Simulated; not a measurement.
# In2Sn2Ca, r2SCAN: a self-consistent calculation at fixed positions

Program: an electronic-structure code (development build), plane waves with its own PAW datasets. The cell is a known structure type with other elements put in, at an estimated volume. It was generated, and needn't be a real material.

## Input

Lengths are in Å, energies in eV and positions fractional. Keys for the starting density, mixing and convergence are left out.

```yaml
crystal:
  lattice:
    - [2.332078, 4.039275, 0.0]
    - [-2.332078, 4.039275, 0.0]
    - [0.0, 0.0, 7.621767]
  atoms:
    - { symbol: In, position: [0.3333, 0.3334, 0.6297] }
    - { symbol: In, position: [0.6667, 0.6666, 0.3703] }
    - { symbol: Sn, position: [0.3333, 0.3334, 0.2387] }
    - { symbol: Sn, position: [0.6667, 0.6666, 0.7613] }
    - { symbol: Ca, position: [0.0, 0.0, 0.0] }
kpoints:
  mp_grid: { grid: [5, 5, 3], shift: [0.0, 0.0, 0.5] }
magnetization:
  spin_polarized: false
scf:
  occupations: { method: fermi_dirac }
  lower_state_search: "off"
hamiltonian:
  pseudopotentials: { kind: paw }
  xc: r2scan
basis:
  ecutwfc: 500
```

## Result

- Free energy: -25124.1401 eV per cell, -5024.8280 eV per atom (its zero depends on the PAW datasets)
- Energy extrapolated to zero smearing: -25124.1136 eV per cell
- Valence electrons: 64
- k-points at the start of the run: 24
- Spin: not polarised

Electrons near each atom are the smooth valence density's integral over a sphere (radii in Å: In 1.40, Sn 1.40, Ca 1.40). The spheres may overlap, only waves up to 11 Å⁻¹ are summed, and the values aren't ionic charges.

| Atom | Electrons |
|---|---|
| In 1 | 11.46 |
| In 2 | 11.46 |
| Sn 3 | 12.39 |
| Sn 4 | 12.39 |
| Ca 5 | 8.37 |

Long-wave Fourier components of the smooth valence density, as its integral over the cell times exp(-iG·r), in electrons:

| h k l | d, Å | Re | Im |
|---|---|---|---|
| 0 0 1 | 7.622 | -5.47 | 0.00 |
| 0 1 0 | 4.039 | -12.7 | 0.00 |
| 1 1 0 | 4.039 | -12.7 | 0.00 |
| 1 0 0 | 4.039 | -12.7 | 0.00 |
| 0 0 2 | 3.811 | -13.9 | 0.00 |
| 0 1 1 | 3.569 | 6.25 | 0.00 |
| 0 1 -1 | 3.569 | 16.8 | 0.00 |
| 1 1 1 | 3.569 | 16.8 | 0.00 |
| 1 1 -1 | 3.569 | 6.24 | 0.00 |
| 1 0 1 | 3.569 | 6.24 | 0.00 |
| 1 0 -1 | 3.569 | 16.8 | 0.00 |
| 0 1 2 | 2.772 | -0.87 | 0.00 |
| 0 1 -2 | 2.772 | 27.1 | 0.00 |
| 1 1 2 | 2.772 | 27.1 | 0.00 |

This state isn't known to be the ground state.
